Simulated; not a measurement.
# Ta2O5, PBE: a self-consistent calculation at fixed positions

Program: an electronic-structure code (development build), plane waves with its own PAW datasets. The cell is strained, with displaced atoms. It was generated, and needn't be a real material.

## Input

Lengths are in Å, energies in eV and positions fractional. Keys for the starting density, mixing and convergence are left out.

```yaml
crystal:
  lattice:
    - [2.58576771, 2.33069414, -0.00343118]
    - [2.69301473, -2.44994828, 0.05084845]
    - [1.79650704, 0.02250528, -5.58382743]
  atoms:
    - { symbol: Ta, position: [0.2280688, 0.23256823, 0.73414439] }
    - { symbol: Ta, position: [0.79984768, 0.79840934, 0.26515277] }
    - { symbol: O, position: [0.35024447, 0.01491671, 0.06485753] }
    - { symbol: O, position: [0.96707762, 0.62470969, 0.92963228] }
    - { symbol: O, position: [0.76727624, 0.38162001, 0.6742217] }
    - { symbol: O, position: [0.5759188, 0.24718152, 0.32894568] }
    - { symbol: O, position: [0.17884854, 0.79774086, 0.50661886] }
kpoints:
  mp_grid: { grid: [5, 5, 3], shift: [0.5, 0.5, 0.0] }
magnetization:
  spin_polarized: false
scf:
  occupations: { method: fermi_dirac }
  lower_state_search: "off"
hamiltonian:
  pseudopotentials: { kind: paw }
  xc: pbe
basis:
  ecutwfc: 420
```

## Result

- Free energy: -22703.2944 eV per cell, -3243.3278 eV per atom (its zero depends on the PAW datasets)
- Energy extrapolated to zero smearing: -22703.2935 eV per cell
- Valence electrons: 56
- k-points at the start of the run: 38
- Spin: not polarised

Electrons near each atom are the smooth valence density's integral over a sphere (radii in Å: Ta 1.40, O 0.95). The spheres may overlap, only waves up to 11 Å⁻¹ are summed, and the values aren't ionic charges.

| Atom | Electrons |
|---|---|
| Ta 1 | 12.05 |
| Ta 2 | 11.57 |
| O 3 | 5.77 |
| O 4 | 5.73 |
| O 5 | 6.02 |
| O 6 | 5.86 |
| O 7 | 5.76 |

Long-wave Fourier components of the smooth valence density, as its integral over the cell times exp(-iG·r), in electrons:

| h k l | d, Å | Re | Im |
|---|---|---|---|
| 0 0 1 | 5.599 | -2.50 | 0.47 |
| 0 1 0 | 3.554 | 2.39 | -0.87 |
| 1 0 0 | 3.382 | 3.42 | -0.56 |
| 0 1 1 | 3.305 | 11.7 | -5.90 |
| 1 0 1 | 3.219 | 10.3 | 4.59 |
| 0 0 2 | 2.799 | -6.45 | -0.12 |
| 0 1 -1 | 2.768 | -7.55 | 8.71 |
| 1 0 -1 | 2.652 | -6.26 | -6.88 |
| 1 1 1 | 2.605 | -2.35 | -2.30 |
| 1 1 0 | 2.518 | -7.01 | 1.85 |
| 0 1 2 | 2.441 | -1.29 | 6.69 |
| 1 0 2 | 2.430 | -1.49 | -6.88 |
| 1 -1 0 | 2.388 | -1.84 | -14.7 |
| 1 1 2 | 2.232 | -3.53 | -2.69 |

This state isn't known to be the ground state.
